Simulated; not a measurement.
# As4BrO6Rb, a composed functional: a self-consistent calculation at fixed positions

Program: an electronic-structure code (development build), plane waves with its own PAW datasets. The cell is a known structure type with other elements put in, at an estimated volume, with no exact symmetry. It was generated, and needn't be a real material.

## Input

Lengths are in Å, energies in eV and positions fractional. Keys for the starting density, mixing and convergence are left out.

```yaml
crystal:
  lattice:
    - [2.76316718, 4.63154233, 0.09247797]
    - [-2.77047832, 4.63576377, 0.07977261]
    - [0.02166703, 0.16959153, 9.28817291]
  atoms:
    - { symbol: As, position: [0.359661, 0.339457, 0.204229] }
    - { symbol: As, position: [0.685612, 0.667218, 0.20574] }
    - { symbol: As, position: [0.324768, 0.331656, 0.803542] }
    - { symbol: As, position: [0.662631, 0.662283, 0.780633] }
    - { symbol: Br, position: [0.975549, 0.006343, 0.989455] }
    - { symbol: O, position: [0.512158, 0.475882, 0.296606] }
    - { symbol: O, position: [0.482956, 0.031421, 0.316186] }
    - { symbol: O, position: [0.009659, 0.498733, 0.329509] }
    - { symbol: O, position: [0.989866, 0.519723, 0.67614] }
    - { symbol: O, position: [0.502059, 0.004851, 0.68899] }
    - { symbol: O, position: [0.508853, 0.503386, 0.683782] }
    - { symbol: Rb, position: [0.997712, 0.015025, 0.497286] }
kpoints:
  mp_grid: { grid: [4, 4, 2], shift: [0.5, 0.0, 0.0] }
magnetization:
  spin_polarized: false
scf:
  occupations: { method: fermi_dirac }
  lower_state_search: "off"
hamiltonian:
  pseudopotentials: { kind: paw }
  xc: { exchange: pbe, correlation: pbe }
basis:
  ecutwfc: 420
```

## Result

- Free energy: -28879.0887 eV per cell, -2406.5907 eV per atom (its zero depends on the PAW datasets)
- Energy extrapolated to zero smearing: -28879.0887 eV per cell
- Valence electrons: 112
- k-points at the start of the run: 16
- Spin: not polarised

Electrons near each atom are the smooth valence density's integral over a sphere (radii in Å: As 1.40, Br 1.40, O 0.95, Rb 1.40). The spheres may overlap, only waves up to 11 Å⁻¹ are summed, and the values aren't ionic charges.

| Atom | Electrons |
|---|---|
| As 1 | 15.40 |
| As 2 | 14.22 |
| As 3 | 14.14 |
| As 4 | 15.20 |
| Br 5 | 6.01 |
| O 6 | 5.91 |
| O 7 | 5.68 |
| O 8 | 5.59 |
| O 9 | 5.66 |
| O 10 | 5.70 |
| O 11 | 5.74 |
| Rb 12 | 7.44 |

Long-wave Fourier components of the smooth valence density, as its integral over the cell times exp(-iG·r), in electrons:

| h k l | d, Å | Re | Im |
|---|---|---|---|
| 0 0 1 | 9.283 | -0.45 | 0.30 |
| 0 1 0 | 4.754 | -24.6 | -2.06 |
| 1 0 0 | 4.747 | -24.0 | 2.42 |
| 0 0 2 | 4.642 | -51.4 | -0.56 |
| 1 1 0 | 4.631 | -23.1 | 2.49 |
| 1 0 1 | 4.266 | -4.39 | 0.42 |
| 0 1 1 | 4.257 | -5.70 | -0.10 |
| 1 1 1 | 4.207 | 1.41 | 1.09 |
| 0 1 -1 | 4.206 | -1.20 | -1.25 |
| 1 0 -1 | 4.188 | -5.48 | -1.46 |
| 1 1 -1 | 4.085 | -5.89 | 3.35 |
| 1 0 2 | 3.357 | 38.1 | 0.27 |
| 0 1 2 | 3.346 | 36.0 | 0.87 |
| 1 1 2 | 3.341 | 28.5 | -1.10 |

This state isn't known to be the ground state.
